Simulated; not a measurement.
# Si12Y2, PBE: a self-consistent calculation at fixed positions

Program: an electronic-structure code (development build), plane waves with its own PAW datasets. The cell is a known structure type with other elements put in, then strained and with its atoms displaced. It was generated, and needn't be a real material.

## Input

Lengths are in Å, energies in eV and positions fractional. Keys for the starting density, mixing and convergence are left out.

```yaml
crystal:
  lattice:
    - [5.667417, 0.001274, 0.007172]
    - [0.001274, 5.695127, 0.006658]
    - [0.009104, 0.008452, 7.211142]
  atoms:
    - { symbol: Si, position: [0.964759, 0.986626, 0.169073] }
    - { symbol: Si, position: [0.004655, 0.965526, 0.839982] }
    - { symbol: Si, position: [0.485637, 0.49063, 0.839106] }
    - { symbol: Si, position: [0.533496, 0.512436, 0.171929] }
    - { symbol: Si, position: [0.69195, 0.218209, 0.327841] }
    - { symbol: Si, position: [0.7881, 0.660996, 0.356765] }
    - { symbol: Si, position: [0.324644, 0.846355, 0.336193] }
    - { symbol: Si, position: [0.206723, 0.290508, 0.321053] }
    - { symbol: Si, position: [0.672474, 0.841629, 0.637519] }
    - { symbol: Si, position: [0.827565, 0.361848, 0.663271] }
    - { symbol: Si, position: [0.339797, 0.173598, 0.609577] }
    - { symbol: Si, position: [0.14354, 0.682318, 0.631364] }
    - { symbol: "Y", position: [0.992618, 0.474638, 0.012579] }
    - { symbol: "Y", position: [0.478085, 0.996257, 0.966791] }
kpoints:
  mp_grid: { grid: [3, 3, 3], shift: [0.5, 0.0, 0.0] }
magnetization:
  spin_polarized: false
scf:
  occupations: { method: fermi_dirac }
  lower_state_search: "off"
hamiltonian:
  pseudopotentials: { kind: paw }
  xc: pbe
basis:
  ecutwfc: 420
```

## Result

- Free energy: -15323.8727 eV per cell, -1094.5623 eV per atom (its zero depends on the PAW datasets)
- Energy extrapolated to zero smearing: -15323.7488 eV per cell
- Valence electrons: 70
- k-points at the start of the run: 14
- Spin: not polarised

Electrons near each atom are the smooth valence density's integral over a sphere (radii in Å: Si 1.40, Y 1.40). The spheres may overlap, only waves up to 11 Å⁻¹ are summed, and the values aren't ionic charges.

| Atom | Electrons |
|---|---|
| Si 1 | 3.68 |
| Si 2 | 3.58 |
| Si 3 | 3.51 |
| Si 4 | 3.98 |
| Si 5 | 3.60 |
| Si 6 | 3.68 |
| Si 7 | 3.39 |
| Si 8 | 3.52 |
| Si 9 | 3.42 |
| Si 10 | 3.35 |
| Si 11 | 3.38 |
| Si 12 | 3.38 |
| Y 13 | 9.07 |
| Y 14 | 9.04 |

Long-wave Fourier components of the smooth valence density, as its integral over the cell times exp(-iG·r), in electrons:

| h k l | d, Å | Re | Im |
|---|---|---|---|
| 0 0 1 | 7.211 | 10.2 | -0.42 |
| 0 1 0 | 5.695 | -0.16 | -0.78 |
| 1 0 0 | 5.667 | -0.53 | 0.65 |
| 0 1 1 | 4.474 | -1.30 | 0.76 |
| 0 1 -1 | 4.464 | 1.04 | -2.79 |
| 1 0 1 | 4.461 | 1.26 | -1.49 |
| 1 0 -1 | 4.450 | 0.13 | 0.75 |
| 1 1 0 | 4.018 | -9.56 | -2.99 |
| 1 -1 0 | 4.016 | -8.70 | -2.34 |
| 0 0 2 | 3.606 | 4.85 | 1.21 |
| 1 1 1 | 3.515 | -8.15 | -2.97 |
| 1 -1 1 | 3.509 | -7.76 | -0.69 |
| 1 -1 -1 | 3.509 | -8.35 | 2.69 |
| 1 1 -1 | 3.505 | -5.76 | -0.48 |

This state isn't known to be the ground state.
